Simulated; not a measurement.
# Au3Cd3Ce3, PBE +U: a self-consistent calculation at fixed positions

Program: an electronic-structure code (development build), plane waves with its own PAW datasets. The cell matches entry 1510075 of the Crystallography Open Database, at 1.030 times its volume per atom.

## Input

Lengths are in Å, energies in eV and positions fractional. Keys for the starting density, mixing and convergence are left out.

```yaml
crystal:
  lattice:
    - [7.90626867, 0.0, 0.0]
    - [-3.95313434, 6.84703004, 0.0]
    - [0.0, 0.0, 4.14051324]
  atoms:
    - { symbol: Au, position: [0.0, 0.0, 0.0] }
    - { symbol: Cd, position: [0.7487, 0.0, 0.5] }
    - { symbol: Cd, position: [0.2513, 0.2513, 0.5] }
    - { symbol: Cd, position: [0.0, 0.7487, 0.5] }
    - { symbol: Au, position: [0.3333, 0.6667, 0.5] }
    - { symbol: Au, position: [0.6667, 0.3333, 0.5] }
    - { symbol: Ce, position: [0.40834, 0.0, 0.0], spin: 1.0 }
    - { symbol: Ce, position: [0.59166, 0.59166, 0.0], spin: 1.0 }
    - { symbol: Ce, position: [0.0, 0.40834, 0.0], spin: 1.0 }
kpoints:
  mp_grid: { grid: [3, 3, 4], shift: [0.0, 0.0, 0.5] }
magnetization:
  spin_polarized: true
scf:
  occupations: { method: fermi_dirac, width: 0.0436 }
hamiltonian:
  pseudopotentials: { kind: paw }
  xc: pbe
  hubbard:
    projectors: all-electron-ortho-atomic
    sites: [{ species: Ce, l: f, u_eff: 2.66 }]
basis:
  ecutwfc: 420
```

## Result

- Free energy: -83942.0141 eV per cell, -9326.8905 eV per atom (its zero depends on the PAW datasets)
- Energy extrapolated to zero smearing: -83941.9913 eV per cell
- Valence electrons: 153
- k-points at the start of the run: 18 (the crystal's symmetry wasn't imposed)
- Spin: collinear
- Total spin moment of the cell: about 3.5 μB

Electrons near each atom are the smooth valence density's integral over a sphere (radii in Å: Au 1.40, Cd 1.40, Ce 1.40). The spheres may overlap, only waves up to 11 Å⁻¹ are summed, and the values aren't ionic charges. The spin moments are the program's own, from other spheres that don't overlap.

| Atom | Electrons | Spin moment, μB |
|---|---|---|
| Au 1 | 17.88 | 0.01 |
| Cd 2 | 18.79 | 0.01 |
| Cd 3 | 18.79 | 0.01 |
| Cd 4 | 18.79 | 0.01 |
| Au 5 | 17.89 | 0.01 |
| Au 6 | 17.89 | 0.01 |
| Ce 7 | 9.27 | 1.03 |
| Ce 8 | 9.27 | 1.03 |
| Ce 9 | 9.27 | 1.03 |

Long-wave Fourier components of the smooth valence density, as its integral over the cell times exp(-iG·r), in electrons:

| h k l | d, Å | Re | Im |
|---|---|---|---|
| 0 1 0 | 6.847 | 11.5 | 0.00 |
| 1 -1 0 | 6.847 | 11.4 | 0.00 |
| 1 0 0 | 6.847 | 11.5 | 0.00 |
| 0 0 1 | 4.141 | -41.8 | 0.00 |
| 1 -2 0 | 3.953 | 18.4 | 18.4 |
| 1 1 0 | 3.953 | 18.4 | 18.4 |
| 2 -1 0 | 3.953 | 18.4 | -18.4 |
| 0 1 1 | 3.543 | 8.13 | 0.00 |
| 0 1 -1 | 3.543 | 8.13 | 0.00 |
| 1 -1 1 | 3.543 | 8.14 | 0.00 |
| 1 -1 -1 | 3.543 | 8.14 | 0.00 |
| 1 0 1 | 3.543 | 8.13 | 0.00 |
| 1 0 -1 | 3.543 | 8.13 | 0.00 |
| 0 2 0 | 3.424 | -4.55 | 0.00 |

This state isn't known to be the ground state. An open f shell has many self-consistent states, and a run often ends in a higher one.
